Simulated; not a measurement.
# O3SrZr, PBE: a self-consistent calculation at fixed positions

Program: an electronic-structure code (development build), plane waves with its own PAW datasets. The cell is a known structure type with other elements put in, at an estimated volume. It was generated, and needn't be a real material.

## Input

Lengths are in Å, energies in eV and positions fractional. Keys for the starting density, mixing and convergence are left out.

```yaml
crystal:
  lattice:
    - [4.107402, 0.0, 0.0]
    - [0.0, 4.107402, 0.0]
    - [0.0, 0.0, 4.107402]
  atoms:
    - { symbol: O, position: [0.5, 0.0, 0.0] }
    - { symbol: O, position: [0.0, 0.5, 0.0] }
    - { symbol: O, position: [0.0, 0.0, 0.5] }
    - { symbol: Sr, position: [0.5, 0.5, 0.5] }
    - { symbol: Zr, position: [0.0, 0.0, 0.0] }
kpoints:
  mp_grid: { grid: [5, 5, 5], shift: [0.0, 0.0, 0.0] }
magnetization:
  spin_polarized: false
scf:
  occupations: { method: fermi_dirac, width: 0.0661 }
  lower_state_search: "off"
hamiltonian:
  pseudopotentials: { kind: paw }
  xc: pbe
basis:
  ecutwfc: 420
```

## Result

- Free energy: -9439.0797 eV per cell, -1887.8159 eV per atom (its zero depends on the PAW datasets)
- Energy extrapolated to zero smearing: -9439.0797 eV per cell
- Valence electrons: 40
- k-points at the start of the run: 10
- Spin: not polarised

Electrons near each atom are the smooth valence density's integral over a sphere (radii in Å: O 0.95, Sr 1.40, Zr 1.40). The spheres may overlap, only waves up to 11 Å⁻¹ are summed, and the values aren't ionic charges.

| Atom | Electrons |
|---|---|
| O 1 | 5.76 |
| O 2 | 5.76 |
| O 3 | 5.76 |
| Sr 4 | 7.98 |
| Zr 5 | 10.71 |

Long-wave Fourier components of the smooth valence density, as its integral over the cell times exp(-iG·r), in electrons:

| h k l | d, Å | Re | Im |
|---|---|---|---|
| 0 0 1 | 4.107 | 6.86 | 0.00 |
| 0 1 0 | 4.107 | 6.86 | 0.00 |
| 1 0 0 | 4.107 | 6.86 | 0.00 |
| 0 1 1 | 2.904 | 5.65 | 0.00 |
| 0 1 -1 | 2.904 | 5.65 | 0.00 |
| 1 0 1 | 2.904 | 5.65 | 0.00 |
| 1 0 -1 | 2.904 | 5.65 | 0.00 |
| 1 1 0 | 2.904 | 5.65 | 0.00 |
| 1 -1 0 | 2.904 | 5.65 | 0.00 |
| 1 1 1 | 2.371 | -10.2 | 0.00 |
| 1 1 -1 | 2.371 | -10.2 | 0.00 |
| 1 -1 1 | 2.371 | -10.2 | 0.00 |
| 1 -1 -1 | 2.371 | -10.2 | 0.00 |
| 0 0 2 | 2.054 | 15.4 | 0.00 |

This state isn't known to be the ground state.
